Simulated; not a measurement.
# Cu3NbSe4, r2SCAN: a self-consistent calculation at fixed positions

Program: an electronic-structure code (development build), plane waves with its own PAW datasets. The cell is a known structure type with other elements put in, at an estimated volume. It was generated, and needn't be a real material.

## Input

Lengths are in Å, energies in eV and positions fractional. Keys for the starting density, mixing and convergence are left out.

```yaml
crystal:
  lattice:
    - [5.792833, 0.0, 0.0]
    - [0.0, 5.792833, 0.0]
    - [0.0, 0.0, 5.792833]
  atoms:
    - { symbol: Cu, position: [0.5, 0.0, 0.0] }
    - { symbol: Cu, position: [0.0, 0.5, 0.0] }
    - { symbol: Cu, position: [0.0, 0.0, 0.5] }
    - { symbol: Nb, position: [0.0, 0.0, 0.0] }
    - { symbol: Se, position: [0.2426, 0.2426, 0.2426] }
    - { symbol: Se, position: [0.2426, 0.7574, 0.7574] }
    - { symbol: Se, position: [0.7574, 0.7574, 0.2426] }
    - { symbol: Se, position: [0.7574, 0.2426, 0.7574] }
kpoints:
  mp_grid: { grid: [3, 3, 3], shift: [0.0, 0.0, 0.0] }
magnetization:
  spin_polarized: false
scf:
  occupations: { method: fermi_dirac }
  lower_state_search: "off"
hamiltonian:
  pseudopotentials: { kind: paw }
  xc: r2scan
basis:
  ecutwfc: 500
```

## Result

- Free energy: -46374.6205 eV per cell, -5796.8276 eV per atom (its zero depends on the PAW datasets)
- Energy extrapolated to zero smearing: -46374.6204 eV per cell
- Valence electrons: 134
- k-points at the start of the run: 4
- Spin: not polarised

Electrons near each atom are the smooth valence density's integral over a sphere (radii in Å: Cu 1.40, Nb 1.40, Se 1.40). The spheres may overlap, only waves up to 11 Å⁻¹ are summed, and the values aren't ionic charges.

| Atom | Electrons |
|---|---|
| Cu 1 | 18.51 |
| Cu 2 | 18.51 |
| Cu 3 | 18.51 |
| Nb 4 | 11.46 |
| Se 5 | 15.13 |
| Se 6 | 15.13 |
| Se 7 | 15.13 |
| Se 8 | 15.13 |

Long-wave Fourier components of the smooth valence density, as its integral over the cell times exp(-iG·r), in electrons:

| h k l | d, Å | Re | Im |
|---|---|---|---|
| 0 0 1 | 5.793 | 30.7 | 0.00 |
| 0 1 0 | 5.793 | 30.7 | 0.00 |
| 1 0 0 | 5.793 | 30.7 | 0.00 |
| 0 1 1 | 4.096 | -7.32 | 0.00 |
| 0 1 -1 | 4.096 | -7.32 | 0.00 |
| 1 0 1 | 4.096 | -7.32 | 0.00 |
| 1 0 -1 | 4.096 | -7.32 | 0.00 |
| 1 1 0 | 4.096 | -7.32 | 0.00 |
| 1 -1 0 | 4.096 | -7.32 | 0.00 |
| 1 1 1 | 3.345 | -38.2 | 46.3 |
| 1 1 -1 | 3.345 | -38.2 | -46.3 |
| 1 -1 1 | 3.345 | -38.2 | -46.3 |
| 1 -1 -1 | 3.345 | -38.2 | 46.3 |
| 0 0 2 | 2.896 | 7.19 | 0.00 |

This state isn't known to be the ground state.
